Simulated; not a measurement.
# Na2Pd2F4, r2SCAN: a self-consistent calculation at fixed positions

Program: an electronic-structure code (development build), plane waves with its own PAW datasets. The cell is a known structure type with other elements put in, then strained and with its atoms displaced. It was generated, and needn't be a real material.

## Input

Lengths are in Å, energies in eV and positions fractional. Keys for the starting density, mixing and convergence are left out.

```yaml
crystal:
  lattice:
    - [3.9223, -0.01847, -0.014327]
    - [1.988111, -5.722525, 0.030356]
    - [0.020908, 0.037509, -5.668274]
  atoms:
    - { symbol: Na, position: [0.305706, 0.372159, 0.74803] }
    - { symbol: Na, position: [0.686243, 0.623215, 0.251968] }
    - { symbol: Pd, position: [0.988928, 0.028837, 0.749943] }
    - { symbol: Pd, position: [0.014442, 0.968313, 0.244625] }
    - { symbol: F, position: [0.11424, 0.76213, 0.998204] }
    - { symbol: F, position: [0.889934, 0.232718, 0.496435] }
    - { symbol: F, position: [0.883895, 0.234854, 0.997683] }
    - { symbol: F, position: [0.112768, 0.761955, 0.500148] }
kpoints:
  mp_grid: { grid: [5, 3, 3], shift: [0.5, 0.0, 0.5] }
magnetization:
  spin_polarized: false
scf:
  occupations: { method: fermi_dirac, width: 0.0566 }
  lower_state_search: "off"
hamiltonian:
  pseudopotentials: { kind: paw }
  xc: r2scan
basis:
  ecutwfc: 500
```

## Result

- Free energy: -20184.9291 eV per cell, -2523.1161 eV per atom (its zero depends on the PAW datasets)
- Energy extrapolated to zero smearing: -20184.8886 eV per cell
- Valence electrons: 82
- k-points at the start of the run: 23
- Spin: not polarised

Electrons near each atom are the smooth valence density's integral over a sphere (radii in Å: Na 1.40, Pd 1.40, F 0.96). The spheres may overlap, only waves up to 11 Å⁻¹ are summed, and the values aren't ionic charges.

| Atom | Electrons |
|---|---|
| Na 1 | 8.25 |
| Na 2 | 8.24 |
| Pd 3 | 18.06 |
| Pd 4 | 18.04 |
| F 5 | 6.85 |
| F 6 | 6.83 |
| F 7 | 6.85 |
| F 8 | 6.82 |

Long-wave Fourier components of the smooth valence density, as its integral over the cell times exp(-iG·r), in electrons:

| h k l | d, Å | Re | Im |
|---|---|---|---|
| 0 1 0 | 5.713 | 22.2 | 0.15 |
| 0 0 1 | 5.668 | 0.33 | 0.04 |
| 0 1 -1 | 4.050 | -15.1 | -0.12 |
| 0 1 1 | 3.997 | 16.1 | 0.28 |
| 1 1 0 | 3.720 | 37.9 | -0.07 |
| 1 0 0 | 3.699 | 39.3 | -0.44 |
| 1 1 1 | 3.114 | -9.22 | -0.37 |
| 1 0 1 | 3.114 | 11.0 | 0.45 |
| 1 1 -1 | 3.106 | 10.4 | 0.57 |
| 1 0 -1 | 3.082 | -10.4 | -0.27 |
| 0 2 0 | 2.856 | -0.24 | -0.18 |
| 0 0 2 | 2.834 | -14.3 | -0.26 |
| 1 2 0 | 2.745 | 19.3 | 0.47 |
| 1 -1 0 | 2.719 | 20.1 | -0.10 |

This state isn't known to be the ground state.
